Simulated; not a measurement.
# Ce2Cr2Ge6, PBE: a self-consistent calculation at fixed positions

Program: an electronic-structure code (development build), plane waves with its own PAW datasets. The cell is disordered. It was generated, and needn't be a real material.

## Input

Lengths are in Å, energies in eV and positions fractional. Keys for the starting density, mixing and convergence are left out.

```yaml
crystal:
  lattice:
    - [5.622952, -0.050308, -0.182359]
    - [0.050121, 5.827469, -0.913016]
    - [1.810911, 0.48773, 6.261896]
  atoms:
    - { symbol: Ce, position: [0.836723, 0.754474, 0.839522] }
    - { symbol: Ce, position: [0.306865, 0.896836, 0.463703] }
    - { symbol: Cr, position: [0.620944, 0.503425, 0.480714] }
    - { symbol: Cr, position: [0.592177, 0.137676, 0.134379] }
    - { symbol: Ge, position: [0.924072, 0.200523, 0.433024] }
    - { symbol: Ge, position: [0.198235, 0.362301, 0.676103] }
    - { symbol: Ge, position: [0.270946, 0.431861, 0.291943] }
    - { symbol: Ge, position: [0.848896, 0.832763, 0.2866] }
    - { symbol: Ge, position: [0.956316, 0.385511, 0.099542] }
    - { symbol: Ge, position: [0.742485, 0.284287, 0.795326] }
kpoints:
  mp_grid: { grid: [4, 3, 3], shift: [0.0, 0.0, 0.0] }
magnetization:
  spin_polarized: false
scf:
  occupations: { method: fermi_dirac }
  lower_state_search: "off"
hamiltonian:
  pseudopotentials: { kind: paw }
  xc: pbe
basis:
  ecutwfc: 420
```

## Result

- Free energy: -45672.5082 eV per cell, -4567.2508 eV per atom (its zero depends on the PAW datasets)
- Energy extrapolated to zero smearing: -45672.2094 eV per cell
- Valence electrons: 136
- k-points at the start of the run: 19
- Spin: not polarised

Electrons near each atom are the smooth valence density's integral over a sphere (radii in Å: Ce 1.40, Cr 1.40, Ge 1.40). The spheres may overlap, only waves up to 11 Å⁻¹ are summed, and the values aren't ionic charges.

| Atom | Electrons |
|---|---|
| Ce 1 | 9.43 |
| Ce 2 | 9.48 |
| Cr 3 | 13.46 |
| Cr 4 | 13.46 |
| Ge 5 | 13.50 |
| Ge 6 | 13.11 |
| Ge 7 | 13.30 |
| Ge 8 | 13.11 |
| Ge 9 | 13.18 |
| Ge 10 | 13.27 |

Long-wave Fourier components of the smooth valence density, as its integral over the cell times exp(-iG·r), in electrons:

| h k l | d, Å | Re | Im |
|---|---|---|---|
| 0 0 1 | 6.319 | -17.9 | -18.9 |
| 0 1 0 | 5.882 | -18.3 | -30.8 |
| 1 0 0 | 5.453 | 13.9 | 21.8 |
| 1 0 1 | 4.747 | 2.66 | 13.1 |
| 0 1 -1 | 4.478 | 1.30 | 3.47 |
| 0 1 1 | 4.152 | 7.89 | -8.97 |
| 1 1 0 | 4.046 | -2.78 | 6.27 |
| 1 -1 0 | 3.954 | -2.16 | 13.2 |
| 1 -1 1 | 3.762 | -14.3 | -8.38 |
| 1 0 -1 | 3.702 | 2.34 | 12.6 |
| 1 1 1 | 3.629 | -3.01 | 18.5 |
| 1 1 -1 | 3.222 | -25.4 | 8.16 |
| 0 0 2 | 3.159 | -11.5 | 4.22 |
| 1 0 2 | 3.083 | -15.2 | 6.72 |

This state isn't known to be the ground state.
